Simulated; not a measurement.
# Mg6Dy2, r2SCAN: a self-consistent calculation at fixed positions

Program: an electronic-structure code (development build), plane waves with its own PAW datasets. The cell is a slab in vacuum. It was generated, and needn't be a real material.

## Input

Lengths are in Å, energies in eV and positions fractional. Keys for the starting density, mixing and convergence are left out.

```yaml
crystal:
  lattice:
    - [5.299317, 0.0, 0.0]
    - [2.811088, -4.591978, 0.0]
    - [0.0, 0.0, 18.621078]
  atoms:
    - { symbol: Mg, position: [0.565914, 0.522926, 0.031436] }
    - { symbol: Mg, position: [0.890113, 0.887063, 0.265097] }
    - { symbol: Mg, position: [0.531066, 0.557217, 0.208038] }
    - { symbol: Mg, position: [0.901442, 0.897196, 0.43898] }
    - { symbol: Mg, position: [0.902659, 0.863803, 0.093669] }
    - { symbol: Mg, position: [0.212199, 0.199695, 0.319322] }
    - { symbol: Dy, position: [0.227917, 0.210405, 0.148643] }
    - { symbol: Dy, position: [0.552014, 0.544749, 0.376714] }
kpoints:
  mp_grid: { grid: [4, 4, 1], shift: [0.5, 0.0, 0.0] }
magnetization:
  spin_polarized: false
scf:
  occupations: { method: fermi_dirac }
  lower_state_search: standard
hamiltonian:
  pseudopotentials: { kind: paw }
  xc: r2scan
basis:
  ecutwfc: 500
```

## Result

- Free energy: -32782.6987 eV per cell, -4097.8373 eV per atom (its zero depends on the PAW datasets)
- Energy extrapolated to zero smearing: -32782.2928 eV per cell
- Valence electrons: 100
- k-points at the start of the run: 8
- Spin: not polarised

Electrons near each atom are the smooth valence density's integral over a sphere (radii in Å: Mg 1.40, Dy 1.40). The spheres may overlap, only waves up to 11 Å⁻¹ are summed, and the values aren't ionic charges.

| Atom | Electrons |
|---|---|
| Mg 1 | 8.68 |
| Mg 2 | 8.82 |
| Mg 3 | 8.89 |
| Mg 4 | 8.78 |
| Mg 5 | 8.85 |
| Mg 6 | 8.88 |
| Dy 7 | 17.80 |
| Dy 8 | 17.81 |

Long-wave Fourier components of the smooth valence density, as its integral over the cell times exp(-iG·r), in electrons:

| h k l | d, Å | Re | Im |
|---|---|---|---|
| 0 0 1 | 18.621 | 3.85 | -69.0 |
| 0 0 2 | 9.310 | -9.62 | -0.76 |
| 0 0 3 | 6.207 | 2.35 | -23.3 |
| 1 1 0 | 4.659 | 9.99 | -3.79 |
| 0 0 4 | 4.655 | -18.6 | 1.95 |
| 0 1 0 | 4.592 | -6.19 | 1.82 |
| 1 1 1 | 4.520 | -12.4 | -3.79 |
| 1 1 -1 | 4.520 | -3.49 | 0.12 |
| 1 0 0 | 4.520 | -6.42 | 0.99 |
| 0 1 1 | 4.458 | -2.74 | -4.25 |
| 0 1 -1 | 4.458 | 2.37 | -9.19 |
| 1 0 1 | 4.392 | -3.91 | -3.06 |
| 1 0 -1 | 4.392 | 4.74 | -10.2 |
| 1 1 2 | 4.167 | 12.9 | 20.4 |

This state isn't known to be the ground state.
